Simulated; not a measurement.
# Te6Rb2Yb2Ag2, PBE: a self-consistent calculation at fixed positions

Program: an electronic-structure code (development build), plane waves with its own PAW datasets. The cell is a known structure type with other elements put in, then strained and with its atoms displaced. It was generated, and needn't be a real material.

## Input

Lengths are in Å, energies in eV and positions fractional. Keys for the starting density, mixing and convergence are left out.

```yaml
crystal:
  lattice:
    - [8.980111, -0.049692, -0.052476]
    - [-0.023289, 4.212633, 0.006105]
    - [-4.031922, 0.03663, 10.109979]
  atoms:
    - { symbol: Te, position: [0.099687, 0.746197, 0.869731] }
    - { symbol: Te, position: [0.900055, 0.181442, 0.148392] }
    - { symbol: Rb, position: [0.753628, 0.220162, 0.704407] }
    - { symbol: Rb, position: [0.261963, 0.746534, 0.28506] }
    - { symbol: Te, position: [0.48016, 0.236551, 0.131388] }
    - { symbol: Te, position: [0.531268, 0.720874, 0.885492] }
    - { symbol: Yb, position: [0.710527, 0.738819, 0.177686] }
    - { symbol: Yb, position: [0.314779, 0.256102, 0.855117] }
    - { symbol: Te, position: [0.747897, 0.718395, 0.435085] }
    - { symbol: Te, position: [0.260266, 0.239218, 0.566996] }
    - { symbol: Ag, position: [0.071443, 0.717107, 0.599674] }
    - { symbol: Ag, position: [0.948786, 0.20646, 0.39277] }
kpoints:
  mp_grid: { grid: [2, 4, 2], shift: [0.0, 0.5, 0.5] }
magnetization:
  spin_polarized: false
scf:
  occupations: { method: fermi_dirac }
  lower_state_search: "off"
hamiltonian:
  pseudopotentials: { kind: paw }
  xc: pbe
basis:
  ecutwfc: 420
```

## Result

- Free energy: -91192.7586 eV per cell, -7599.3965 eV per atom (its zero depends on the PAW datasets)
- Energy extrapolated to zero smearing: -91192.5539 eV per cell
- Valence electrons: 200
- k-points at the start of the run: 8
- Spin: not polarised

Electrons near each atom are the smooth valence density's integral over a sphere (radii in Å: Te 1.40, Rb 1.40, Yb 1.40, Ag 1.40). The spheres may overlap, only waves up to 11 Å⁻¹ are summed, and the values aren't ionic charges.

| Atom | Electrons |
|---|---|
| Te 1 | 14.19 |
| Te 2 | 14.32 |
| Rb 3 | 7.46 |
| Rb 4 | 7.46 |
| Te 5 | 14.24 |
| Te 6 | 14.24 |
| Yb 7 | 22.36 |
| Yb 8 | 22.26 |
| Te 9 | 14.22 |
| Te 10 | 14.16 |
| Ag 11 | 18.09 |
| Ag 12 | 18.20 |

Long-wave Fourier components of the smooth valence density, as its integral over the cell times exp(-iG·r), in electrons:

| h k l | d, Å | Re | Im |
|---|---|---|---|
| 0 0 1 | 10.086 | 4.42 | -5.40 |
| 1 0 0 | 8.322 | 11.9 | 0.17 |
| 1 0 -1 | 8.081 | -89.1 | 0.72 |
| 1 0 1 | 5.486 | 12.0 | -3.82 |
| 1 0 -2 | 5.282 | -12.0 | -7.40 |
| 0 0 2 | 5.043 | -6.70 | 3.59 |
| 2 0 -1 | 4.486 | -2.78 | 2.08 |
| 0 1 0 | 4.212 | 1.84 | 1.09 |
| 2 0 0 | 4.161 | -13.6 | 2.80 |
| 2 0 -2 | 4.040 | 22.3 | -6.78 |
| 0 1 1 | 3.891 | 2.51 | -8.56 |
| 0 1 -1 | 3.883 | -0.18 | 6.37 |
| 1 -1 0 | 3.772 | 33.1 | -1.02 |
| 1 -1 -1 | 3.753 | -17.3 | 6.80 |

This state isn't known to be the ground state.
